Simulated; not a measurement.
# B6Si, PBE with spin-orbit coupling: a self-consistent calculation at fixed positions

Program: an electronic-structure code (development build), plane waves with its own PAW datasets. The cell matches entry 1511645 of the Crystallography Open Database, at 1.037 times its volume per atom.

## Input

Lengths are in Å, energies in eV and positions fractional. Keys for the starting density, mixing and convergence are left out.

```yaml
crystal:
  lattice:
    - [4.18036189, 0.0, 0.0]
    - [0.0, 4.18036189, 0.0]
    - [0.0, 0.0, 4.18036189]
  atoms:
    - { symbol: B, position: [0.21, 0.5, 0.5] }
    - { symbol: B, position: [0.5, 0.21, 0.5] }
    - { symbol: B, position: [0.79, 0.5, 0.5] }
    - { symbol: B, position: [0.5, 0.79, 0.5] }
    - { symbol: B, position: [0.5, 0.5, 0.21] }
    - { symbol: B, position: [0.5, 0.5, 0.79] }
    - { symbol: Si, position: [0.0, 0.0, 0.0] }
kpoints:
  mp_grid: { grid: [4, 4, 4], shift: [0.5, 0.5, 0.5] }
magnetization:
  noncollinear: true
  spin_orbit: true
scf:
  occupations: { method: fermi_dirac }
hamiltonian:
  pseudopotentials: { kind: paw_fr }
  xc: pbe
basis:
  ecutwfc: 420
```

## Result

- Free energy: -1567.8595 eV per cell, -223.9799 eV per atom (its zero depends on the PAW datasets)
- Energy extrapolated to zero smearing: -1567.8594 eV per cell
- Valence electrons: 22
- k-points at the start of the run: 4
- Spin: spinor wavefunctions, with every site's spin moment under 0.01 μB

Electrons near each atom are the smooth valence density's integral over a sphere (radii in Å: B 1.15, Si 1.40). The spheres may overlap, only waves up to 11 Å⁻¹ are summed, and the values aren't ionic charges.

| Atom | Electrons |
|---|---|
| B 1 | 3.56 |
| B 2 | 3.56 |
| B 3 | 3.56 |
| B 4 | 3.56 |
| B 5 | 3.56 |
| B 6 | 3.56 |
| Si 7 | 2.40 |

Long-wave Fourier components of the smooth valence density, as its integral over the cell times exp(-iG·r), in electrons:

| h k l | d, Å | Re | Im |
|---|---|---|---|
| 0 0 1 | 4.180 | -5.37 | 0.00 |
| 0 1 0 | 4.180 | -5.37 | 0.00 |
| 1 0 0 | 4.180 | -5.37 | 0.00 |
| 0 1 1 | 2.956 | 2.23 | 0.00 |
| 0 1 -1 | 2.956 | 2.23 | 0.00 |
| 1 0 1 | 2.956 | 2.23 | 0.00 |
| 1 0 -1 | 2.956 | 2.23 | 0.00 |
| 1 1 0 | 2.956 | 2.23 | 0.00 |
| 1 -1 0 | 2.956 | 2.23 | 0.00 |
| 1 1 1 | 2.413 | 1.77 | 0.00 |
| 1 1 -1 | 2.413 | 1.77 | 0.00 |
| 1 -1 1 | 2.413 | 1.77 | 0.00 |
| 1 -1 -1 | 2.413 | 1.77 | 0.00 |
| 0 0 2 | 2.090 | 1.57 | 0.00 |

This state isn't known to be the ground state.
